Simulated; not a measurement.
# Ga2O5La2, a composed functional: a self-consistent calculation at fixed positions

Program: an electronic-structure code (development build), plane waves with its own PAW datasets. The cell is a crystal's, with a point defect. It was generated, and needn't be a real material.

## Input

Lengths are in Å, energies in eV and positions fractional. Keys for the starting density, mixing and convergence are left out.

```yaml
crystal:
  lattice:
    - [2.768608, 1.603864, 4.474358]
    - [-2.760279, 1.598509, 4.471116]
    - [-0.000473, -3.192038, 4.469047]
  atoms:
    - { symbol: Ga, position: [0.00226, 0.992962, 0.993144] }
    - { symbol: Ga, position: [0.499944, 0.503321, 0.499496] }
    - { symbol: O, position: [0.806631, 0.696208, 0.250532] }
    - { symbol: O, position: [0.246941, 0.805096, 0.6993] }
    - { symbol: O, position: [0.686475, 0.250157, 0.805495] }
    - { symbol: O, position: [0.196207, 0.303533, 0.747875] }
    - { symbol: O, position: [0.308694, 0.747485, 0.187865] }
    - { symbol: La, position: [0.250092, 0.25026, 0.254004] }
    - { symbol: La, position: [0.748977, 0.751809, 0.749273] }
kpoints:
  mp_grid: { grid: [4, 4, 4], shift: [0.0, 0.5, 0.0] }
magnetization:
  spin_polarized: false
scf:
  occupations: { method: methfessel_paxton, width: 0.0906 }
  lower_state_search: "off"
hamiltonian:
  pseudopotentials: { kind: paw }
  xc: { exchange: r2scan, correlation: pbe }
total_charge: 2
basis:
  ecutwfc: 500
```

## Result

- Free energy: -22986.6769 eV per cell, -2554.0752 eV per atom (its zero depends on the PAW datasets)
- Energy extrapolated to zero smearing: -22986.6769 eV per cell
- Valence electrons: 76
- k-points at the start of the run: 32
- Spin: not polarised

Electrons near each atom are the smooth valence density's integral over a sphere (radii in Å: Ga 1.40, O 0.95, La 1.40). The spheres may overlap, only waves up to 11 Å⁻¹ are summed, and the values aren't ionic charges.

| Atom | Electrons |
|---|---|
| Ga 1 | 12.75 |
| Ga 2 | 12.64 |
| O 3 | 5.71 |
| O 4 | 5.76 |
| O 5 | 5.70 |
| O 6 | 5.69 |
| O 7 | 5.70 |
| La 8 | 7.99 |
| La 9 | 7.95 |

Long-wave Fourier components of the smooth valence density, as its integral over the cell times exp(-iG·r), in electrons:

| h k l | d, Å | Re | Im |
|---|---|---|---|
| 1 0 0 | 4.516 | -0.32 | -5.93 |
| 0 0 1 | 4.511 | 1.96 | 5.88 |
| 0 1 0 | 4.507 | -1.82 | 5.99 |
| 1 1 1 | 4.471 | 0.33 | 6.62 |
| 1 1 0 | 3.903 | 12.7 | -1.28 |
| 0 1 1 | 3.897 | 23.1 | 1.37 |
| 1 0 1 | 3.896 | 12.8 | 1.78 |
| 1 0 -1 | 2.769 | 18.1 | 0.94 |
| 1 -1 0 | 2.764 | 18.8 | -1.95 |
| 0 1 -1 | 2.764 | 11.3 | -2.80 |
| 2 1 1 | 2.750 | 12.3 | -0.03 |
| 1 2 1 | 2.746 | 20.3 | 2.51 |
| 1 1 2 | 2.746 | 20.4 | -1.12 |
| 1 1 -1 | 2.360 | 2.91 | -2.88 |

This state isn't known to be the ground state.
